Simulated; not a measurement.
# Zn2CuAs2O8, PBE +U: a self-consistent calculation at fixed positions

Program: an electronic-structure code (development build), plane waves with its own PAW datasets. The cell is a slab in vacuum. It was generated, and needn't be a real material.

## Input

Lengths are in Å, energies in eV and positions fractional. Keys for the starting density, mixing and convergence are left out.

```yaml
crystal:
  lattice:
    - [5.499136, 0.0, 0.0]
    - [-2.022944, 4.637743, 0.0]
    - [0.0, 0.0, 22.83196872]
  atoms:
    - { symbol: Zn, position: [0.542987, 0.202863, 0.48110063] }
    - { symbol: Zn, position: [0.252187, 0.745233, 0.37228502] }
    - { symbol: Cu, position: [0.136906, 0.421914, 0.5653648] }
    - { symbol: As, position: [0.885699, 0.827894, 0.50282329] }
    - { symbol: As, position: [0.366991, 0.005534, 0.62771498] }
    - { symbol: O, position: [0.834643, 0.150578, 0.51518239] }
    - { symbol: O, position: [0.421434, 0.71488, 0.61246826] }
    - { symbol: O, position: [0.127332, 0.842442, 0.45315867] }
    - { symbol: O, position: [0.629561, 0.11708, 0.39483123] }
    - { symbol: O, position: [0.568415, 0.61293, 0.4685282] }
    - { symbol: O, position: [0.19496, 0.338402, 0.38174036] }
    - { symbol: O, position: [0.88812, 0.665918, 0.57542003] }
    - { symbol: O, position: [0.344329, 0.157708, 0.54714968] }
  symmetry: { detect: false, time_reversal: true }
kpoints:
  mp_grid: { grid: [4, 4, 1], shift: [0.0, 0.0, 0.0] }
magnetization:
  spin_polarized: true
scf:
  occupations: { method: fermi_dirac }
  lower_state_search: "off"
hamiltonian:
  pseudopotentials: { kind: paw }
  xc: pbe
  hubbard:
    projectors: all-electron-ortho-atomic
    sites: [{ species: Cu, l: d, u_eff: 2.32 }]
efield:
  axis: 3
  dipole_correction: true
  amplitude: 0.166
basis:
  ecutwfc: 420
```

## Result

- Free energy: -27501.0971 eV per cell, -2115.4690 eV per atom (its zero depends on the PAW datasets)
- Energy extrapolated to zero smearing: -27501.0472 eV per cell
- Valence electrons: 121
- k-points at the start of the run: 10
- Spin: collinear
- Total spin moment of the cell: about 3.0 μB

Electrons near each atom are the smooth valence density's integral over a sphere (radii in Å: Zn 1.40, Cu 1.40, As 1.40, O 0.95). The spheres may overlap, only waves up to 11 Å⁻¹ are summed, and the values aren't ionic charges. The spin moments are the program's own, from other spheres that don't overlap.

| Atom | Electrons | Spin moment, μB |
|---|---|---|
| Zn 1 | 11.90 | 0.04 |
| Zn 2 | 11.02 | 0.01 |
| Cu 3 | 18.42 | 0.50 |
| As 4 | 15.55 | 0.00 |
| As 5 | 14.56 | 0.00 |
| O 6 | 5.73 | 0.09 |
| O 7 | 5.73 | 0.03 |
| O 8 | 5.70 | 0.02 |
| O 9 | 5.30 | 0.87 |
| O 10 | 5.60 | 0.11 |
| O 11 | 5.28 | 0.88 |
| O 12 | 5.55 | 0.11 |
| O 13 | 5.64 | 0.09 |

Eigenvalues of the Hubbard occupation matrices (spin up; spin down):

- Cu 3 3d: 0.98 0.99 1.00 1.00 1.00; 0.52 0.98 0.99 1.00 1.00

Long-wave Fourier components of the smooth valence density, as its integral over the cell times exp(-iG·r), in electrons:

| h k l | d, Å | Re | Im |
|---|---|---|---|
| 0 0 1 | 22.832 | -105 | 6.75 |
| 0 0 2 | 11.416 | 64.9 | -12.0 |
| 0 0 3 | 7.611 | -21.4 | 14.8 |
| 0 0 4 | 5.708 | -6.58 | -14.7 |
| 1 0 0 | 5.040 | -2.01 | -23.0 |
| 1 0 1 | 4.922 | 3.06 | 13.8 |
| 1 0 -1 | 4.922 | -4.69 | 16.1 |
| 0 1 0 | 4.638 | 7.83 | 3.63 |
| 1 0 2 | 4.611 | -0.31 | 2.87 |
| 1 0 -2 | 4.611 | 14.5 | 5.91 |
| 0 0 5 | 4.566 | 11.5 | 11.9 |
| 0 1 1 | 4.545 | -3.67 | -0.27 |
| 0 1 -1 | 4.545 | -7.69 | -3.00 |
| 1 -1 0 | 4.400 | -13.6 | -4.41 |

This state isn't known to be the ground state.
